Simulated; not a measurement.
# Si4Cu4Tb3, PBE: a self-consistent calculation at fixed positions

Program: an electronic-structure code (development build), plane waves with its own PAW datasets. The cell matches entry 1532699 of the Crystallography Open Database, at 0.999 times its volume per atom.

## Input

Lengths are in Å, energies in eV and positions fractional. Keys for the starting density, mixing and convergence are left out.

```yaml
crystal:
  lattice:
    - [0.0, 0.0, 4.119118]
    - [0.0, -6.521021, 0.0]
    - [6.836876, 3.26051, -2.059559]
  atoms:
    - { symbol: Si, position: [0.215, 0.715, 0.43] }
    - { symbol: Si, position: [0.785, 0.285, 0.57] }
    - { symbol: Cu, position: [0.331, 0.147, 0.662] }
    - { symbol: Cu, position: [0.669, 0.853, 0.338] }
    - { symbol: Cu, position: [0.331, 0.515, 0.662] }
    - { symbol: Cu, position: [0.669, 0.485, 0.338] }
    - { symbol: Si, position: [0.5, 0.838, 0.0] }
    - { symbol: Si, position: [0.5, 0.162, 1.0] }
    - { symbol: Tb, position: [0.123, 0.123, 0.246] }
    - { symbol: Tb, position: [0.877, 0.877, 0.754] }
    - { symbol: Tb, position: [0.0, 0.5, 0.0] }
kpoints:
  mp_grid: { grid: [5, 3, 3], shift: [0.5, 0.0, 0.0] }
magnetization:
  spin_polarized: false
scf:
  occupations: { method: fermi_dirac }
  lower_state_search: "off"
hamiltonian:
  pseudopotentials: { kind: paw }
  xc: pbe
basis:
  ecutwfc: 420
```

## Result

- Free energy: -58865.5475 eV per cell, -5351.4134 eV per atom (its zero depends on the PAW datasets)
- Energy extrapolated to zero smearing: -58864.3287 eV per cell
- Valence electrons: 149
- k-points at the start of the run: 16
- Spin: not polarised

Electrons near each atom are the smooth valence density's integral over a sphere (radii in Å: Si 1.40, Cu 1.40, Tb 1.40). The spheres may overlap, only waves up to 11 Å⁻¹ are summed, and the values aren't ionic charges.

| Atom | Electrons |
|---|---|
| Si 1 | 3.49 |
| Si 2 | 3.49 |
| Cu 3 | 18.74 |
| Cu 4 | 18.74 |
| Cu 5 | 18.74 |
| Cu 6 | 18.74 |
| Si 7 | 3.80 |
| Si 8 | 3.80 |
| Tb 9 | 17.04 |
| Tb 10 | 17.04 |
| Tb 11 | 16.86 |

Long-wave Fourier components of the smooth valence density, as its integral over the cell times exp(-iG·r), in electrons:

| h k l | d, Å | Re | Im |
|---|---|---|---|
| 0 0 1 | 6.837 | -19.2 | 0.00 |
| 0 1 0 | 5.886 | -4.86 | 0.00 |
| 0 1 -1 | 5.886 | -4.86 | 0.00 |
| 1 0 0 | 3.944 | -0.72 | 0.00 |
| 1 0 -1 | 3.944 | -0.72 | 0.00 |
| 0 1 -2 | 3.736 | -2.11 | 0.00 |
| 0 1 1 | 3.736 | -2.11 | 0.00 |
| 1 1 -1 | 3.482 | 33.0 | 0.00 |
| 1 -1 0 | 3.482 | 33.0 | 0.00 |
| 0 0 2 | 3.418 | -35.4 | 0.00 |
| 0 2 -1 | 3.260 | -2.11 | 0.00 |
| 1 1 0 | 3.103 | -23.0 | 0.00 |
| 1 1 -2 | 3.103 | -23.0 | 0.00 |
| 1 -1 1 | 3.103 | -23.0 | 0.00 |

This state isn't known to be the ground state.
